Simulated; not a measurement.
# Ce, PBE: a self-consistent calculation at fixed positions

Program: an electronic-structure code (development build), plane waves with its own PAW datasets. The cell is a known structure type with other elements put in, then strained and with its atoms displaced. It was generated, and needn't be a real material.

## Input

Lengths are in Å, energies in eV and positions fractional. Keys for the starting density, mixing and convergence are left out.

```yaml
crystal:
  lattice:
    - [-2.114686, 2.085044, 2.138342]
    - [2.142788, -2.13882, 2.220221]
    - [2.163795, 2.187929, -2.192118]
  atoms:
    - { symbol: Ce, position: [0.975319, 0.98354, 0.03871] }
kpoints:
  mp_grid: { grid: [6, 6, 6], shift: [0.5, 0.5, 0.0] }
magnetization:
  spin_polarized: false
scf:
  occupations: { method: fermi_dirac }
  lower_state_search: "off"
hamiltonian:
  pseudopotentials: { kind: paw }
  xc: pbe
basis:
  ecutwfc: 420
```

## Result

- Free energy: -6575.1637 eV per cell, -6575.1637 eV per atom (its zero depends on the PAW datasets)
- Energy extrapolated to zero smearing: -6575.0208 eV per cell
- Valence electrons: 12
- k-points at the start of the run: 108
- Spin: not polarised

Electrons near each atom are the smooth valence density's integral over a sphere (radii in Å: Ce 1.40). The spheres may overlap, only waves up to 11 Å⁻¹ are summed, and the values aren't ionic charges.

| Atom | Electrons |
|---|---|
| Ce 1 | 9.28 |

Long-wave Fourier components of the smooth valence density, as its integral over the cell times exp(-iG·r), in electrons:

| h k l | d, Å | Re | Im |
|---|---|---|---|
| 0 1 -1 | 3.089 | 4.46 | 1.61 |
| 0 1 0 | 3.083 | 4.70 | 0.49 |
| 0 0 1 | 3.068 | 4.54 | -1.13 |
| 1 0 -1 | 3.042 | 4.26 | 1.79 |
| 1 0 0 | 3.013 | 4.49 | 0.70 |
| 1 -1 0 | 2.998 | 4.50 | 0.23 |
| 1 1 -1 | 2.179 | 1.97 | 1.08 |
| 1 -1 -1 | 2.153 | 2.08 | 0.63 |
| 1 -1 1 | 2.136 | 2.08 | -0.40 |
| 0 2 -1 | 1.785 | 0.73 | 0.35 |
| 1 1 -2 | 1.784 | 0.59 | 0.55 |
| 0 1 -2 | 1.776 | 0.65 | 0.43 |
| 0 1 1 | 1.773 | 0.76 | -0.11 |
| 1 0 -2 | 1.772 | 0.61 | 0.46 |

This state isn't known to be the ground state.
